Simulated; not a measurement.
# Tl2Mg2Ba, PBE: a self-consistent calculation at fixed positions

Program: an electronic-structure code (development build), plane waves with its own PAW datasets. The cell is a known structure type with other elements put in, at an estimated volume. It was generated, and needn't be a real material.

## Input

Lengths are in Å, energies in eV and positions fractional. Keys for the starting density, mixing and convergence are left out.

```yaml
crystal:
  lattice:
    - [2.393809, 4.146196, 0.0]
    - [-2.393809, 4.146196, 0.0]
    - [0.0, 0.0, 8.097577]
  atoms:
    - { symbol: Tl, position: [0.3333, 0.3334, 0.2641] }
    - { symbol: Tl, position: [0.6667, 0.6666, 0.7359] }
    - { symbol: Mg, position: [0.3333, 0.3334, 0.6274] }
    - { symbol: Mg, position: [0.6667, 0.6666, 0.3726] }
    - { symbol: Ba, position: [0.0, 0.0, 0.0] }
kpoints:
  mp_grid: { grid: [4, 4, 3], shift: [0.0, 0.0, 0.0] }
magnetization:
  spin_polarized: false
scf:
  occupations: { method: fermi_dirac }
  lower_state_search: "off"
hamiltonian:
  pseudopotentials: { kind: paw }
  xc: pbe
basis:
  ecutwfc: 420
```

## Result

- Free energy: -32685.8698 eV per cell, -6537.1740 eV per atom (its zero depends on the PAW datasets)
- Energy extrapolated to zero smearing: -32685.8055 eV per cell
- Valence electrons: 56
- k-points at the start of the run: 17
- Spin: not polarised

Electrons near each atom are the smooth valence density's integral over a sphere (radii in Å: Tl 1.40, Mg 1.40, Ba 1.40). The spheres may overlap, only waves up to 11 Å⁻¹ are summed, and the values aren't ionic charges.

| Atom | Electrons |
|---|---|
| Tl 1 | 11.39 |
| Tl 2 | 11.39 |
| Mg 3 | 8.88 |
| Mg 4 | 8.88 |
| Ba 5 | 7.36 |

Long-wave Fourier components of the smooth valence density, as its integral over the cell times exp(-iG·r), in electrons:

| h k l | d, Å | Re | Im |
|---|---|---|---|
| 0 0 1 | 8.098 | -6.76 | 0.00 |
| 0 1 0 | 4.146 | -11.8 | 0.00 |
| 1 0 0 | 4.146 | -11.7 | 0.00 |
| 1 1 0 | 4.146 | -11.7 | 0.00 |
| 0 0 2 | 4.049 | -12.9 | 0.00 |
| 0 1 1 | 3.691 | 5.84 | 0.00 |
| 0 1 -1 | 3.691 | 15.6 | 0.00 |
| 1 0 1 | 3.691 | 5.83 | 0.00 |
| 1 0 -1 | 3.691 | 15.6 | 0.00 |
| 1 1 1 | 3.691 | 15.6 | 0.00 |
| 1 1 -1 | 3.691 | 5.83 | 0.00 |
| 0 1 2 | 2.897 | -0.07 | 0.00 |
| 0 1 -2 | 2.897 | 19.9 | 0.00 |
| 1 0 2 | 2.897 | -0.08 | 0.00 |

This state isn't known to be the ground state.
